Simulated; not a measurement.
# Ba2MgTiO6, PBE: a self-consistent calculation at fixed positions

Program: an electronic-structure code (development build), plane waves with its own PAW datasets. The cell is a known structure type with other elements put in, then strained and with its atoms displaced. It was generated, and needn't be a real material.

## Input

Lengths are in Å, energies in eV and positions fractional. Keys for the starting density, mixing and convergence are left out.

```yaml
crystal:
  lattice:
    - [0.011294, 4.066489, 4.097235]
    - [4.059143, 0.019289, 4.08924]
    - [4.06628, 4.065631, 0.012152]
  atoms:
    - { symbol: Ba, position: [0.275991, 0.237044, 0.228048] }
    - { symbol: Ba, position: [0.708687, 0.771132, 0.731545] }
    - { symbol: Mg, position: [0.014171, 0.985423, 0.997172] }
    - { symbol: Ti, position: [0.472979, 0.523044, 0.490326] }
    - { symbol: O, position: [0.714649, 0.248131, 0.301265] }
    - { symbol: O, position: [0.287031, 0.751769, 0.236894] }
    - { symbol: O, position: [0.309809, 0.746034, 0.73833] }
    - { symbol: O, position: [0.745179, 0.242777, 0.724955] }
    - { symbol: O, position: [0.251921, 0.22682, 0.740065] }
    - { symbol: O, position: [0.732671, 0.780191, 0.253643] }
kpoints:
  mp_grid: { grid: [4, 4, 4], shift: [0.0, 0.0, 0.0] }
magnetization:
  spin_polarized: false
scf:
  occupations: { method: fermi_dirac }
  lower_state_search: "off"
hamiltonian:
  pseudopotentials: { kind: paw }
  xc: pbe
basis:
  ecutwfc: 420
```

## Result

- Free energy: -19736.3804 eV per cell, -1973.6380 eV per atom (its zero depends on the PAW datasets)
- Energy extrapolated to zero smearing: -19736.2271 eV per cell
- Valence electrons: 78
- k-points at the start of the run: 36
- Spin: not polarised

Electrons near each atom are the smooth valence density's integral over a sphere (radii in Å: Ba 1.40, Mg 1.40, Ti 1.40, O 0.95). The spheres may overlap, only waves up to 11 Å⁻¹ are summed, and the values aren't ionic charges.

| Atom | Electrons |
|---|---|
| Ba 1 | 7.42 |
| Ba 2 | 7.50 |
| Mg 3 | 9.75 |
| Ti 4 | 12.03 |
| O 5 | 5.61 |
| O 6 | 5.72 |
| O 7 | 5.68 |
| O 8 | 5.54 |
| O 9 | 5.61 |
| O 10 | 5.61 |

Long-wave Fourier components of the smooth valence density, as its integral over the cell times exp(-iG·r), in electrons:

| h k l | d, Å | Re | Im |
|---|---|---|---|
| 1 1 1 | 4.712 | 0.70 | -0.66 |
| 1 0 0 | 4.695 | -8.74 | -2.09 |
| 0 0 1 | 4.694 | -3.82 | -0.16 |
| 0 1 0 | 4.683 | 2.47 | 2.11 |
| 1 1 0 | 4.087 | 15.8 | -1.75 |
| 0 1 1 | 4.057 | 16.4 | 1.56 |
| 1 0 1 | 4.056 | 16.4 | -1.96 |
| 2 1 1 | 2.886 | 10.6 | 0.11 |
| 1 2 1 | 2.881 | 11.8 | 2.85 |
| 1 0 -1 | 2.878 | 12.1 | -3.03 |
| 1 1 2 | 2.875 | 11.8 | 4.93 |
| 0 1 -1 | 2.872 | 11.1 | 0.61 |
| 1 -1 0 | 2.862 | 11.0 | 3.75 |
| 2 2 1 | 2.466 | -2.24 | -1.38 |

This state isn't known to be the ground state.
